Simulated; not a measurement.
# PrSiRh3, r2SCAN: a self-consistent calculation at fixed positions

Program: an electronic-structure code (development build), plane waves with its own PAW datasets. The cell is a known structure type with other elements put in, at an estimated volume. It was generated, and needn't be a real material.

## Input

Lengths are in Å, energies in eV and positions fractional. Keys for the starting density, mixing and convergence are left out.

```yaml
crystal:
  lattice:
    - [4.355784, 0.0, 0.0]
    - [0.0, 4.355784, 0.0]
    - [0.0, 0.0, 4.355784]
  atoms:
    - { symbol: Pr, position: [0.0, 0.0, 0.0] }
    - { symbol: Si, position: [0.5, 0.5, 0.5] }
    - { symbol: Rh, position: [0.0, 0.5, 0.5] }
    - { symbol: Rh, position: [0.5, 0.0, 0.5] }
    - { symbol: Rh, position: [0.5, 0.5, 0.0] }
kpoints:
  mp_grid: { grid: [4, 4, 4], shift: [0.0, 0.0, 0.0] }
magnetization:
  spin_polarized: false
scf:
  occupations: { method: gaussian, width: 0.0357 }
  lower_state_search: standard
hamiltonian:
  pseudopotentials: { kind: paw }
  xc: r2scan
basis:
  ecutwfc: 500
```

## Result

- Free energy: -26835.0657 eV per cell, -5367.0131 eV per atom (its zero depends on the PAW datasets)
- Energy extrapolated to zero smearing: -26835.0560 eV per cell
- Valence electrons: 68
- k-points at the start of the run: 10
- Spin: not polarised

Electrons near each atom are the smooth valence density's integral over a sphere (radii in Å: Pr 1.40, Si 1.40, Rh 1.40). The spheres may overlap, only waves up to 11 Å⁻¹ are summed, and the values aren't ionic charges.

| Atom | Electrons |
|---|---|
| Pr 1 | 10.41 |
| Si 2 | 5.39 |
| Rh 3 | 16.62 |
| Rh 4 | 16.62 |
| Rh 5 | 16.62 |

Long-wave Fourier components of the smooth valence density, as its integral over the cell times exp(-iG·r), in electrons:

| h k l | d, Å | Re | Im |
|---|---|---|---|
| 0 0 1 | 4.356 | -7.39 | 0.00 |
| 0 1 0 | 4.356 | -7.39 | 0.00 |
| 1 0 0 | 4.356 | -7.39 | 0.00 |
| 0 1 1 | 3.080 | -4.10 | 0.00 |
| 0 1 -1 | 3.080 | -4.10 | 0.00 |
| 1 0 1 | 3.080 | -4.10 | 0.00 |
| 1 0 -1 | 3.080 | -4.10 | 0.00 |
| 1 1 0 | 3.080 | -4.10 | 0.00 |
| 1 -1 0 | 3.080 | -4.10 | 0.00 |
| 1 1 1 | 2.515 | 30.7 | 0.00 |
| 1 1 -1 | 2.515 | 30.7 | 0.00 |
| 1 -1 1 | 2.515 | 30.7 | 0.00 |
| 1 -1 -1 | 2.515 | 30.7 | 0.00 |
| 0 0 2 | 2.178 | 25.9 | 0.00 |

This state isn't known to be the ground state.
